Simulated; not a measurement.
# Mn4O8Ni2, PBE +U: a self-consistent calculation at fixed positions

Program: an electronic-structure code (development build), plane waves with its own PAW datasets. The cell is a known structure type with other elements put in, at an estimated volume. It was generated, and needn't be a real material.

## Input

Lengths are in Å, energies in eV and positions fractional. Keys for the starting density, mixing and convergence are left out.

```yaml
crystal:
  lattice:
    - [0.0, 4.14318033, 4.14318033]
    - [4.14318033, 0.0, 4.14318033]
    - [4.14318033, 4.14318033, 0.0]
  atoms:
    - { symbol: Mn, position: [0.625, 0.625, 0.625] }
    - { symbol: Mn, position: [0.125, 0.625, 0.625] }
    - { symbol: Mn, position: [0.625, 0.625, 0.125] }
    - { symbol: Mn, position: [0.625, 0.125, 0.625] }
    - { symbol: O, position: [0.38, 0.38, 0.38] }
    - { symbol: O, position: [0.39, 0.87, 0.87] }
    - { symbol: O, position: [0.38, 0.38, 0.86] }
    - { symbol: O, position: [0.87, 0.39, 0.87] }
    - { symbol: O, position: [0.86, 0.38, 0.38] }
    - { symbol: O, position: [0.87, 0.87, 0.87] }
    - { symbol: O, position: [0.38, 0.86, 0.38] }
    - { symbol: O, position: [0.87, 0.87, 0.39] }
    - { symbol: Ni, position: [0.0, 0.0, 0.0] }
    - { symbol: Ni, position: [0.25, 0.25, 0.25] }
kpoints:
  mp_grid: { grid: [4, 4, 4], shift: [0.0, 0.0, 0.0] }
magnetization:
  spin_polarized: true
scf:
  occupations: { method: fermi_dirac }
hamiltonian:
  pseudopotentials: { kind: paw }
  xc: pbe
  hubbard:
    projectors: all-electron-ortho-atomic
    sites:
      - { species: Mn, l: d, u_eff: 4.19 }
      - { species: Ni, l: d, u_eff: 2.68 }
basis:
  ecutwfc: 420
```

## Result

- Free energy: -31803.4642 eV per cell, -2271.6760 eV per atom (its zero depends on the PAW datasets)
- Energy extrapolated to zero smearing: -31803.3791 eV per cell
- Valence electrons: 144
- k-points at the start of the run: 8
- Spin: collinear
- Total spin moment of the cell: about 12.0 μB

Electrons near each atom are the smooth valence density's integral over a sphere (radii in Å: Mn 1.40, O 0.95, Ni 1.38). The spheres may overlap, only waves up to 11 Å⁻¹ are summed, and the values aren't ionic charges. The spin moments are the program's own, from other spheres that don't overlap.

| Atom | Electrons | Spin moment, μB |
|---|---|---|
| Mn 1 | 14.87 | 3.69 |
| Mn 2 | 14.87 | 3.69 |
| Mn 3 | 14.87 | 3.69 |
| Mn 4 | 14.87 | 3.69 |
| O 5 | 5.74 | -0.17 |
| O 6 | 5.74 | -0.17 |
| O 7 | 5.74 | -0.17 |
| O 8 | 5.74 | -0.17 |
| O 9 | 5.74 | -0.17 |
| O 10 | 5.74 | -0.17 |
| O 11 | 5.74 | -0.17 |
| O 12 | 5.74 | -0.17 |
| Ni 13 | 18.31 | -1.59 |
| Ni 14 | 18.31 | -1.59 |

Long-wave Fourier components of the smooth valence density, as its integral over the cell times exp(-iG·r), in electrons:

| h k l | d, Å | Re | Im |
|---|---|---|---|
| 0 0 1 | 4.784 | -3.45 | 3.45 |
| 0 1 0 | 4.784 | -3.45 | 3.45 |
| 1 0 0 | 4.784 | -3.45 | 3.45 |
| 1 1 1 | 4.784 | -3.45 | -3.45 |
| 0 1 -1 | 2.930 | 26.7 | 0.00 |
| 1 0 -1 | 2.930 | 26.7 | 0.00 |
| 1 1 2 | 2.930 | 26.7 | 0.00 |
| 1 2 1 | 2.930 | 26.7 | 0.00 |
| 1 -1 0 | 2.930 | 26.7 | 0.00 |
| 2 1 1 | 2.930 | 26.7 | 0.00 |
| 0 1 2 | 2.498 | 24.8 | 24.8 |
| 0 2 1 | 2.498 | 24.8 | 24.8 |
| 1 0 2 | 2.498 | 24.8 | 24.8 |
| 1 1 -1 | 2.498 | 24.8 | -24.8 |

This state isn't known to be the ground state.
